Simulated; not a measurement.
# Cm2Cl6, r2SCAN: a self-consistent calculation at fixed positions

Program: an electronic-structure code (development build), plane waves with its own PAW datasets. The cell is strained, with displaced atoms. It was generated, and needn't be a real material.

## Input

Lengths are in Å, energies in eV and positions fractional. Keys for the starting density, mixing and convergence are left out.

```yaml
crystal:
  lattice:
    - [3.62458, 6.34758, -0.093227]
    - [-3.778881, 6.436665, 0.069947]
    - [-0.092603, -0.007628, 4.125467]
  atoms:
    - { symbol: Cm, position: [0.313892, 0.284713, 0.299315] }
    - { symbol: Cm, position: [0.676517, 0.664074, 0.752354] }
    - { symbol: Cl, position: [0.383566, 0.930886, 0.243263] }
    - { symbol: Cl, position: [0.097558, 0.324811, 0.749352] }
    - { symbol: Cl, position: [0.661609, 0.454193, 0.236551] }
    - { symbol: Cl, position: [0.57737, 0.097454, 0.692073] }
    - { symbol: Cl, position: [0.907476, 0.701368, 0.19249] }
    - { symbol: Cl, position: [0.296887, 0.640115, 0.774759] }
kpoints:
  mp_grid: { grid: [3, 3, 5], shift: [0.0, 0.5, 0.0] }
magnetization:
  spin_polarized: false
scf:
  occupations: { method: fermi_dirac }
  lower_state_search: standard
hamiltonian:
  pseudopotentials: { kind: paw }
  xc: r2scan
basis:
  ecutwfc: 500
```

## Result

- Free energy: -38905.2637 eV per cell, -4863.1580 eV per atom (its zero depends on the PAW datasets)
- Energy extrapolated to zero smearing: -38905.0559 eV per cell
- Valence electrons: 78
- k-points at the start of the run: 23
- Spin: not polarised

Electrons near each atom are the smooth valence density's integral over a sphere (radii in Å: Cm 1.40, Cl 1.28). The spheres may overlap, only waves up to 11 Å⁻¹ are summed, and the values aren't ionic charges.

| Atom | Electrons |
|---|---|
| Cm 1 | 15.68 |
| Cm 2 | 15.42 |
| Cl 3 | 6.37 |
| Cl 4 | 6.44 |
| Cl 5 | 6.34 |
| Cl 6 | 6.42 |
| Cl 7 | 6.31 |
| Cl 8 | 6.22 |

Long-wave Fourier components of the smooth valence density, as its integral over the cell times exp(-iG·r), in electrons:

| h k l | d, Å | Re | Im |
|---|---|---|---|
| 0 1 0 | 6.470 | -14.9 | 0.74 |
| 1 1 0 | 6.391 | -25.3 | -4.78 |
| 1 0 0 | 6.335 | -17.3 | -2.48 |
| 0 0 1 | 4.122 | -2.29 | 0.52 |
| 1 2 0 | 3.731 | 11.1 | 11.8 |
| 1 -1 0 | 3.698 | 14.7 | -5.37 |
| 2 1 0 | 3.654 | 12.1 | 5.46 |
| 0 1 1 | 3.536 | -14.2 | 2.92 |
| 1 0 -1 | 3.521 | 15.2 | 3.00 |
| 1 1 -1 | 3.471 | -4.87 | -5.22 |
| 1 1 1 | 3.457 | 10.8 | -0.01 |
| 0 1 -1 | 3.420 | 10.6 | 9.44 |
| 1 0 1 | 3.393 | -8.31 | 2.85 |
| 0 2 0 | 3.235 | -13.2 | -6.36 |

This state isn't known to be the ground state.
